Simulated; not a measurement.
# H6K, r2SCAN: a self-consistent calculation at fixed positions

Program: an electronic-structure code (development build), plane waves with its own PAW datasets. The system is an isolated atom, molecule or cluster in a periodic box.

## Input

Lengths are in Å, energies in eV and positions fractional. Keys for the starting density, mixing and convergence are left out.

```yaml
crystal:
  lattice:
    - [13.493853, 0.0, 0.0]
    - [0.0, 13.49204, 0.0]
    - [0.0, 0.0, 13.585401]
  atoms:
    - { symbol: H, position: [0.290834409, 0.481457355, 0.482032748] }
    - { symbol: H, position: [0.476168501, 0.709126525, 0.508133526] }
    - { symbol: H, position: [0.478257709, 0.484558845, 0.711125452] }
    - { symbol: H, position: [0.520709634, 0.518544811, 0.288874548] }
    - { symbol: H, position: [0.526273719, 0.290873475, 0.490033277] }
    - { symbol: H, position: [0.709165591, 0.529461971, 0.519513146] }
    - { symbol: K, position: [0.497603205, 0.498289707, 0.504235769] }
kpoints:
  mp_grid: { grid: [1, 1, 1], shift: [0.0, 0.0, 0.0] }
magnetization:
  spin_polarized: false
scf:
  occupations: { method: gaussian, width: 0.041 }
  lower_state_search: "off"
hamiltonian:
  pseudopotentials: { kind: paw }
  xc: r2scan
basis:
  ecutwfc: 500
```

## Result

- Free energy: -1621.1884 eV per cell, -231.5983 eV per atom (its zero depends on the PAW datasets)
- Energy extrapolated to zero smearing: -1621.1558 eV per cell
- Valence electrons: 15
- k-points at the start of the run: 1
- Spin: not polarised

Electrons near each atom are the smooth valence density's integral over a sphere (radii in Å: H 0.66, K 1.40). The spheres may overlap, only waves up to 11 Å⁻¹ are summed, and the values aren't ionic charges.

| Atom | Electrons |
|---|---|
| H 1 | 0.45 |
| H 2 | 0.44 |
| H 3 | 0.45 |
| H 4 | 0.44 |
| H 5 | 0.45 |
| H 6 | 0.44 |
| K 7 | 7.79 |

Long-wave Fourier components of the smooth valence density, as its integral over the cell times exp(-iG·r), in electrons:

| h k l | d, Å | Re | Im |
|---|---|---|---|
| 0 0 1 | 13.585 | -12.9 | 0.23 |
| 1 0 0 | 13.494 | -12.9 | -0.12 |
| 0 1 0 | 13.492 | -12.9 | 0.00 |
| 1 0 1 | 9.574 | 11.0 | -0.10 |
| 1 0 -1 | 9.574 | 10.9 | 0.32 |
| 0 1 1 | 9.573 | 11.1 | -0.21 |
| 0 1 -1 | 9.573 | 10.9 | 0.24 |
| 1 1 0 | 9.541 | 11.0 | 0.19 |
| 1 -1 0 | 9.541 | 11.0 | 0.09 |
| 1 1 1 | 7.808 | -9.35 | 0.01 |
| 1 1 -1 | 7.808 | -9.07 | -0.40 |
| 1 -1 1 | 7.808 | -9.14 | 0.16 |
| 1 -1 -1 | 7.808 | -9.25 | -0.30 |
| 0 0 2 | 6.793 | 9.56 | -0.40 |

This state isn't known to be the ground state.
